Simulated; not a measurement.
# Te2Na3Ca, r2SCAN: a self-consistent calculation at fixed positions

Program: an electronic-structure code (development build), plane waves with its own PAW datasets. The cell is a crystal's, with a point defect. It was generated, and needn't be a real material.

## Input

Lengths are in Å, energies in eV and positions fractional. Keys for the starting density, mixing and convergence are left out.

```yaml
crystal:
  lattice:
    - [-3.628939, 7.580756, 3.866776]
    - [3.665642, 0.088443, 3.726592]
    - [3.708275, 3.807141, 0.04581]
  atoms:
    - { symbol: Te, position: [0.003702, 0.007756, 0.995972] }
    - { symbol: Te, position: [0.502814, 0.52334, 0.001421] }
    - { symbol: Na, position: [0.113444, 0.342044, 0.273146] }
    - { symbol: Na, position: [0.609278, 0.879201, 0.258656] }
    - { symbol: Ca, position: [0.371446, 0.172583, 0.721053] }
    - { symbol: Na, position: [0.870464, 0.633513, 0.742157] }
kpoints:
  mp_grid: { grid: [2, 4, 4], shift: [0.5, 0.5, 0.0] }
magnetization:
  spin_polarized: false
scf:
  occupations: { method: cold, width: 0.1667 }
  lower_state_search: "off"
hamiltonian:
  pseudopotentials: { kind: paw }
  xc: r2scan
basis:
  ecutwfc: 500
```

## Result

- Free energy: -20283.1076 eV per cell, -3380.5179 eV per atom (its zero depends on the PAW datasets)
- Energy extrapolated to zero smearing: -20283.1019 eV per cell
- Valence electrons: 69
- k-points at the start of the run: 16
- Spin: not polarised

Electrons near each atom are the smooth valence density's integral over a sphere (radii in Å: Te 1.40, Na 1.40, Ca 1.40). The spheres may overlap, only waves up to 11 Å⁻¹ are summed, and the values aren't ionic charges.

| Atom | Electrons |
|---|---|
| Te 1 | 14.18 |
| Te 2 | 14.19 |
| Na 3 | 8.22 |
| Na 4 | 8.22 |
| Ca 5 | 8.35 |
| Na 6 | 8.19 |

Long-wave Fourier components of the smooth valence density, as its integral over the cell times exp(-iG·r), in electrons:

| h k l | d, Å | Re | Im |
|---|---|---|---|
| 1 0 0 | 8.673 | -0.51 | -0.63 |
| 1 0 1 | 4.523 | -0.25 | 2.00 |
| 0 1 1 | 4.476 | -0.29 | -0.01 |
| 0 1 0 | 4.453 | -0.18 | -0.62 |
| 1 1 1 | 4.365 | 22.6 | -2.33 |
| 2 0 0 | 4.337 | 26.2 | -1.19 |
| 0 0 1 | 4.296 | 21.1 | -0.27 |
| 1 -1 0 | 4.231 | 26.8 | 2.56 |
| 2 0 1 | 3.775 | -5.24 | -4.04 |
| 1 1 0 | 3.737 | -5.16 | -3.23 |
| 1 -1 -1 | 3.677 | -5.57 | -0.96 |
| 2 1 1 | 3.500 | 0.85 | 1.67 |
| 1 0 -1 | 3.409 | 0.89 | -0.22 |
| 2 -1 0 | 3.373 | 1.49 | -4.11 |

This state isn't known to be the ground state.
